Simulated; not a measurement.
# Lu3Ag3Sn3, a composed functional: a self-consistent calculation at fixed positions

Program: an electronic-structure code (development build), plane waves with its own PAW datasets. The cell is a known structure type with other elements put in, then strained and with its atoms displaced. It was generated, and needn't be a real material.

## Input

Lengths are in Å, energies in eV and positions fractional. Keys for the starting density, mixing and convergence are left out.

```yaml
crystal:
  lattice:
    - [3.585577, 6.151589, 0.161141]
    - [-3.681584, 6.207019, 0.160302]
    - [0.000514, 0.113704, 4.407743]
  atoms:
    - { symbol: Lu, position: [0.582316, 0.421193, 0.497239] }
    - { symbol: Lu, position: [0.454257, 0.970726, 0.560176] }
    - { symbol: Lu, position: [0.077004, 0.528697, 0.551388] }
    - { symbol: Ag, position: [0.219453, 0.780952, 0.07958] }
    - { symbol: Ag, position: [0.74583, 0.011137, 0.998451] }
    - { symbol: Ag, position: [0.984019, 0.231948, 0.947884] }
    - { symbol: Sn, position: [0.697642, 0.632669, 0.95998] }
    - { symbol: Sn, position: [0.327282, 0.337638, 0.018135] }
    - { symbol: Sn, position: [0.018027, 0.029737, 0.457274] }
kpoints:
  mp_grid: { grid: [3, 3, 4], shift: [0.5, 0.5, 0.0] }
magnetization:
  spin_polarized: false
scf:
  occupations: { method: fermi_dirac, width: 0.0173 }
  lower_state_search: "off"
hamiltonian:
  pseudopotentials: { kind: paw }
  xc: { exchange: r2scan, correlation: pbe }
basis:
  ecutwfc: 500
```

## Result

- Free energy: -85152.0102 eV per cell, -9461.3345 eV per atom (its zero depends on the PAW datasets)
- Energy extrapolated to zero smearing: -85152.0090 eV per cell
- Valence electrons: 174
- k-points at the start of the run: 19
- Spin: not polarised

Electrons near each atom are the smooth valence density's integral over a sphere (radii in Å: Lu 1.40, Ag 1.40, Sn 1.40). The spheres may overlap, only waves up to 11 Å⁻¹ are summed, and the values aren't ionic charges.

| Atom | Electrons |
|---|---|
| Lu 1 | 22.86 |
| Lu 2 | 22.83 |
| Lu 3 | 22.94 |
| Ag 4 | 18.27 |
| Ag 5 | 18.15 |
| Ag 6 | 18.38 |
| Sn 7 | 12.55 |
| Sn 8 | 12.63 |
| Sn 9 | 12.64 |

Long-wave Fourier components of the smooth valence density, as the integral over the cell of the density times exp(-iG·r), in electrons:

| h k l | d, Å | Re | Im |
|---|---|---|---|
| 0 1 0 | 6.305 | -0.07 | -7.58 |
| 1 0 0 | 6.221 | 1.11 | -4.27 |
| 1 1 0 | 6.173 | 5.79 | -0.27 |
| 0 0 1 | 4.403 | -4.28 | 10.1 |
| 1 1 1 | 3.676 | 14.9 | -19.2 |
| 0 1 1 | 3.654 | 20.7 | -2.00 |
| 1 0 1 | 3.640 | 10.5 | 8.14 |
| 1 -1 0 | 3.633 | -13.4 | 8.32 |
| 1 2 0 | 3.605 | -1.06 | -13.1 |
| 0 1 -1 | 3.567 | 9.40 | 3.81 |
| 2 1 0 | 3.557 | 10.0 | 7.73 |
| 1 0 -1 | 3.549 | 22.1 | 9.24 |
| 1 1 -1 | 3.500 | 2.82 | 21.0 |
| 0 2 0 | 3.152 | 33.9 | 11.1 |

This state isn't known to be the ground state.
